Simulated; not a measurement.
# Sn3Zn3Lu3, r2SCAN +U: a self-consistent calculation at fixed positions

Program: an electronic-structure code (development build), plane waves with its own PAW datasets. The cell is a known structure type with other elements put in, at an estimated volume. It was generated, and needn't be a real material.

## Input

Lengths are in Å, energies in eV and positions fractional. Keys for the starting density, mixing and convergence are left out.

```yaml
crystal:
  lattice:
    - [2.438326, 4.2233, 0.0]
    - [-2.438326, 4.2233, 0.0]
    - [0.0, 0.0, 10.677104]
  atoms:
    - { symbol: Sn, position: [0.0, 0.0, 0.0] }
    - { symbol: Zn, position: [0.0, 0.0, 0.29483] }
    - { symbol: Zn, position: [0.0, 0.0, 0.70517] }
    - { symbol: Lu, position: [0.3333, 0.3334, 0.5] }
    - { symbol: Zn, position: [0.6667, 0.6666, 0.0] }
    - { symbol: Lu, position: [0.3333, 0.3334, 0.16] }
    - { symbol: Lu, position: [0.3334, 0.3333, 0.84] }
    - { symbol: Sn, position: [0.6667, 0.6666, 0.36328] }
    - { symbol: Sn, position: [0.6666, 0.6667, 0.63672] }
kpoints:
  mp_grid: { grid: [4, 4, 2], shift: [0.0, 0.0, 0.5] }
magnetization:
  spin_polarized: false
scf:
  occupations: { method: fermi_dirac }
  lower_state_search: "off"
hamiltonian:
  pseudopotentials: { kind: paw }
  xc: r2scan
  hubbard:
    projectors: all-electron-ortho-atomic
    sites: [{ species: Zn, l: d, u_eff: 4.4 }]
basis:
  ecutwfc: 500
```

## Result

- Free energy: -72326.5722 eV per cell, -8036.2858 eV per atom (its zero depends on the PAW datasets)
- Energy extrapolated to zero smearing: -72326.4834 eV per cell
- Valence electrons: 153
- k-points at the start of the run: 16
- Spin: not polarised

Electrons near each atom are the smooth valence density's integral over a sphere (radii in Å: Sn 1.40, Zn 1.40, Lu 1.40). The spheres may overlap, only waves up to 11 Å⁻¹ are summed, and the values aren't ionic charges.

| Atom | Electrons |
|---|---|
| Sn 1 | 12.28 |
| Zn 2 | 11.17 |
| Zn 3 | 11.16 |
| Lu 4 | 22.79 |
| Zn 5 | 11.22 |
| Lu 6 | 22.74 |
| Lu 7 | 22.74 |
| Sn 8 | 12.27 |
| Sn 9 | 12.27 |

Eigenvalues of the Hubbard occupation matrices (for one spin):

- Zn 2 3d: 1.00 1.00 1.00 1.00 1.00
- Zn 3 3d: 1.00 1.00 1.00 1.00 1.00
- Zn 5 3d: 1.00 1.00 1.00 1.00 1.00

Long-wave Fourier components of the smooth valence density, as its integral over the cell times exp(-iG·r), in electrons:

| h k l | d, Å | Re | Im |
|---|---|---|---|
| 0 0 1 | 10.677 | 2.82 | 0.00 |
| 0 0 2 | 5.339 | 4.04 | 0.00 |
| 0 1 0 | 4.223 | -15.4 | -25.7 |
| 1 0 0 | 4.223 | -15.4 | -25.7 |
| 1 1 0 | 4.223 | -15.4 | 25.7 |
| 0 1 1 | 3.927 | 5.62 | -4.13 |
| 0 1 -1 | 3.927 | 5.61 | -4.15 |
| 1 0 1 | 3.927 | 5.60 | -4.14 |
| 1 0 -1 | 3.927 | 5.61 | -4.12 |
| 1 1 1 | 3.927 | 5.61 | 4.14 |
| 1 1 -1 | 3.927 | 5.61 | 4.14 |
| 0 0 3 | 3.559 | -7.58 | 0.00 |
| 0 1 2 | 3.312 | -10.7 | 3.09 |
| 0 1 -2 | 3.312 | -10.7 | 3.09 |

This state isn't known to be the ground state.
